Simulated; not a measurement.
# Ir3B2Bi, PBE: a self-consistent calculation at fixed positions

Program: an electronic-structure code (development build), plane waves with its own PAW datasets. The cell is a known structure type with other elements put in, at an estimated volume. It was generated, and needn't be a real material.

## Input

Lengths are in Å, energies in eV and positions fractional. Keys for the starting density, mixing and convergence are left out.

```yaml
crystal:
  lattice:
    - [2.741272, 4.748022, 0.0]
    - [-2.741272, 4.748022, 0.0]
    - [0.0, 0.0, 3.045196]
  atoms:
    - { symbol: Ir, position: [0.5, 0.5, 0.5] }
    - { symbol: Ir, position: [0.5, 0.0, 0.5] }
    - { symbol: Ir, position: [0.0, 0.5, 0.5] }
    - { symbol: B, position: [0.3333, 0.3334, 0.0] }
    - { symbol: B, position: [0.6666, 0.6667, 0.0] }
    - { symbol: Bi, position: [0.0, 0.0, 0.0] }
kpoints:
  mp_grid: { grid: [4, 4, 6], shift: [0.0, 0.0, 0.5] }
magnetization:
  spin_polarized: false
scf:
  occupations: { method: fermi_dirac }
  lower_state_search: "off"
hamiltonian:
  pseudopotentials: { kind: paw }
  xc: pbe
basis:
  ecutwfc: 420
```

## Result

- Free energy: -48514.3326 eV per cell, -8085.7221 eV per atom (its zero depends on the PAW datasets)
- Energy extrapolated to zero smearing: -48514.3134 eV per cell
- Valence electrons: 72
- k-points at the start of the run: 21
- Spin: not polarised

Electrons near each atom are the smooth valence density's integral over a sphere (radii in Å: Ir 1.40, B 1.15, Bi 1.40). The spheres may overlap, only waves up to 11 Å⁻¹ are summed, and the values aren't ionic charges.

| Atom | Electrons |
|---|---|
| Ir 1 | 16.36 |
| Ir 2 | 16.36 |
| Ir 3 | 16.36 |
| B 4 | 3.25 |
| B 5 | 3.25 |
| Bi 6 | 12.80 |

Long-wave Fourier components of the smooth valence density, as its integral over the cell times exp(-iG·r), in electrons:

| h k l | d, Å | Re | Im |
|---|---|---|---|
| 0 1 0 | 4.748 | -4.48 | 0.00 |
| 1 0 0 | 4.748 | -4.48 | 0.00 |
| 1 1 0 | 4.748 | -4.47 | 0.00 |
| 0 0 1 | 3.045 | -19.6 | 0.00 |
| 1 -1 0 | 2.741 | 0.25 | 0.00 |
| 1 2 0 | 2.741 | 0.25 | 0.00 |
| 2 1 0 | 2.741 | 0.25 | 0.00 |
| 0 1 1 | 2.563 | 13.8 | 0.00 |
| 0 1 -1 | 2.563 | 13.8 | 0.00 |
| 1 0 1 | 2.563 | 13.8 | 0.00 |
| 1 0 -1 | 2.563 | 13.8 | 0.00 |
| 1 1 1 | 2.563 | 13.8 | 0.00 |
| 1 1 -1 | 2.563 | 13.8 | 0.00 |
| 0 2 0 | 2.374 | 27.5 | 0.00 |

This state isn't known to be the ground state.
